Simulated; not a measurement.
# Rb3Lu3O6, r2SCAN: a self-consistent calculation at fixed positions

Program: an electronic-structure code (development build), plane waves with its own PAW datasets. The cell is a slab in vacuum. It was generated, and needn't be a real material.

## Input

Lengths are in Å, energies in eV and positions fractional. Keys for the starting density, mixing and convergence are left out.

```yaml
crystal:
  lattice:
    - [6.599933, 0.0, 0.0]
    - [-0.791106, -3.254872, 0.0]
    - [0.0, 0.0, 24.23968335]
  atoms:
    - { symbol: Rb, position: [0.945571, 0.446018, 0.41857442] }
    - { symbol: Rb, position: [0.869924, 0.940472, 0.54879221] }
    - { symbol: Rb, position: [0.784021, 0.420058, 0.66952294] }
    - { symbol: Lu, position: [0.452425, 0.669931, 0.3603797] }
    - { symbol: Lu, position: [0.353598, 0.180888, 0.49855371] }
    - { symbol: Lu, position: [0.323437, 0.675237, 0.61681141] }
    - { symbol: O, position: [0.687851, 0.353221, 0.33047706] }
    - { symbol: O, position: [0.588182, 0.789646, 0.45837724] }
    - { symbol: O, position: [0.533039, 0.244413, 0.58227515] }
    - { symbol: O, position: [0.26445, 0.125063, 0.39487811] }
    - { symbol: O, position: [0.202806, 0.587387, 0.52374383] }
    - { symbol: O, position: [0.144528, 0.071702, 0.64147004] }
kpoints:
  mp_grid: { grid: [3, 6, 1], shift: [0.5, 0.5, 0.0] }
magnetization:
  spin_polarized: false
scf:
  occupations: { method: fermi_dirac }
hamiltonian:
  pseudopotentials: { kind: paw }
  xc: r2scan
basis:
  ecutwfc: 500
efield:
  axis: 3
  dipole_correction: true
```

## Result

- Free energy: -57489.2474 eV per cell, -4790.7706 eV per atom (its zero depends on the PAW datasets)
- Energy extrapolated to zero smearing: -57489.1705 eV per cell
- Valence electrons: 138
- k-points at the start of the run: 9
- Spin: not polarised

Electrons near each atom are the smooth valence density's integral over a sphere (radii in Å: Rb 1.40, Lu 1.40, O 0.95). The spheres may overlap, only waves up to 11 Å⁻¹ are summed, and the values aren't ionic charges.

| Atom | Electrons |
|---|---|
| Rb 1 | 7.54 |
| Rb 2 | 7.55 |
| Rb 3 | 7.51 |
| Lu 4 | 22.90 |
| Lu 5 | 23.22 |
| Lu 6 | 23.14 |
| O 7 | 5.52 |
| O 8 | 5.59 |
| O 9 | 5.70 |
| O 10 | 5.69 |
| O 11 | 5.84 |
| O 12 | 5.72 |

Long-wave Fourier components of the smooth valence density, as the integral over the cell of the density times exp(-iG·r), in electrons:

| h k l | d, Å | Re | Im |
|---|---|---|---|
| 0 0 1 | 24.240 | -108 | 1.35 |
| 0 0 2 | 12.120 | 40.2 | -3.48 |
| 0 0 3 | 8.080 | 17.4 | 6.64 |
| 1 0 0 | 6.413 | -39.8 | -35.9 |
| 1 0 1 | 6.200 | 38.2 | 45.6 |
| 1 0 -1 | 6.200 | 22.7 | 19.5 |
| 0 0 4 | 6.060 | -32.3 | -8.98 |
| 1 0 2 | 5.668 | -21.2 | -35.2 |
| 1 0 -2 | 5.668 | 2.57 | -8.38 |
| 1 0 3 | 5.023 | 1.28 | 5.86 |
| 1 0 -3 | 5.023 | -19.2 | 4.76 |
| 0 0 5 | 4.848 | 8.48 | 7.27 |
| 1 0 4 | 4.405 | 9.05 | 22.0 |
| 1 0 -4 | 4.405 | 16.3 | -4.95 |

This state isn't known to be the ground state.
